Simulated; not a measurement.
# B2Br6, a composed functional: a self-consistent calculation at fixed positions

Program: an electronic-structure code (development build), plane waves with its own PAW datasets. The cell matches entry 1511460 of the Crystallography Open Database, at 1.011 times its volume per atom.

## Input

Lengths are in Å, energies in eV and positions fractional. Keys for the starting density, mixing and convergence are left out.

```yaml
crystal:
  lattice:
    - [6.45473828, 0.0, 0.0]
    - [-3.22736914, 5.58996757, 0.0]
    - [0.0, 0.0, 6.87251355]
  atoms:
    - { symbol: B, position: [0.3333, 0.6667, 0.25] }
    - { symbol: B, position: [0.6666, 0.3333, 0.75] }
    - { symbol: Br, position: [0.04715, 0.36314, 0.25] }
    - { symbol: Br, position: [0.68401, 0.04715, 0.75] }
    - { symbol: Br, position: [0.63686, 0.68401, 0.25] }
    - { symbol: Br, position: [0.95285, 0.63686, 0.75] }
    - { symbol: Br, position: [0.31599, 0.95285, 0.25] }
    - { symbol: Br, position: [0.36314, 0.31599, 0.75] }
kpoints:
  mp_grid: { grid: [3, 3, 3], shift: [0.0, 0.0, 0.0] }
magnetization:
  spin_polarized: false
scf:
  occupations: { method: methfessel_paxton, width: 0.2431 }
hamiltonian:
  pseudopotentials: { kind: paw }
  xc: { exchange: { b88: 0.71, rpbe: 0.29 }, correlation: pbe }
basis:
  ecutwfc: 420
```

## Result

- Free energy: -17077.2376 eV per cell, -2134.6547 eV per atom (its zero depends on the PAW datasets)
- Energy extrapolated to zero smearing: -17077.2376 eV per cell
- Valence electrons: 48
- k-points at the start of the run: 10
- Spin: not polarised

Electrons near each atom are the smooth valence density's integral over a sphere (radii in Å: B 1.15, Br 1.40). The spheres may overlap, only waves up to 11 Å⁻¹ are summed, and the values aren't ionic charges.

| Atom | Electrons |
|---|---|
| B 1 | 3.09 |
| B 2 | 3.09 |
| Br 3 | 6.20 |
| Br 4 | 6.20 |
| Br 5 | 6.20 |
| Br 6 | 6.20 |
| Br 7 | 6.20 |
| Br 8 | 6.20 |

Long-wave Fourier components of the smooth valence density, as its integral over the cell times exp(-iG·r), in electrons:

| h k l | d, Å | Re | Im |
|---|---|---|---|
| 0 1 0 | 5.590 | -3.33 | 0.00 |
| 1 0 0 | 5.590 | -3.33 | 0.00 |
| 1 -1 0 | 5.590 | -3.33 | 0.00 |
| 0 1 1 | 4.337 | 7.39 | 0.00 |
| 0 1 -1 | 4.337 | -7.39 | 0.00 |
| 1 0 1 | 4.337 | -7.39 | 0.00 |
| 1 0 -1 | 4.337 | 7.39 | 0.00 |
| 1 -1 1 | 4.337 | 7.39 | 0.00 |
| 1 -1 -1 | 4.337 | -7.39 | 0.00 |
| 0 0 2 | 3.436 | -24.1 | 0.00 |
| 1 1 0 | 3.227 | -6.30 | 0.00 |
| 1 -2 0 | 3.227 | -6.30 | 0.00 |
| 2 -1 0 | 3.227 | -6.30 | 0.00 |
| 0 1 2 | 2.927 | 1.84 | 0.00 |

This state isn't known to be the ground state.
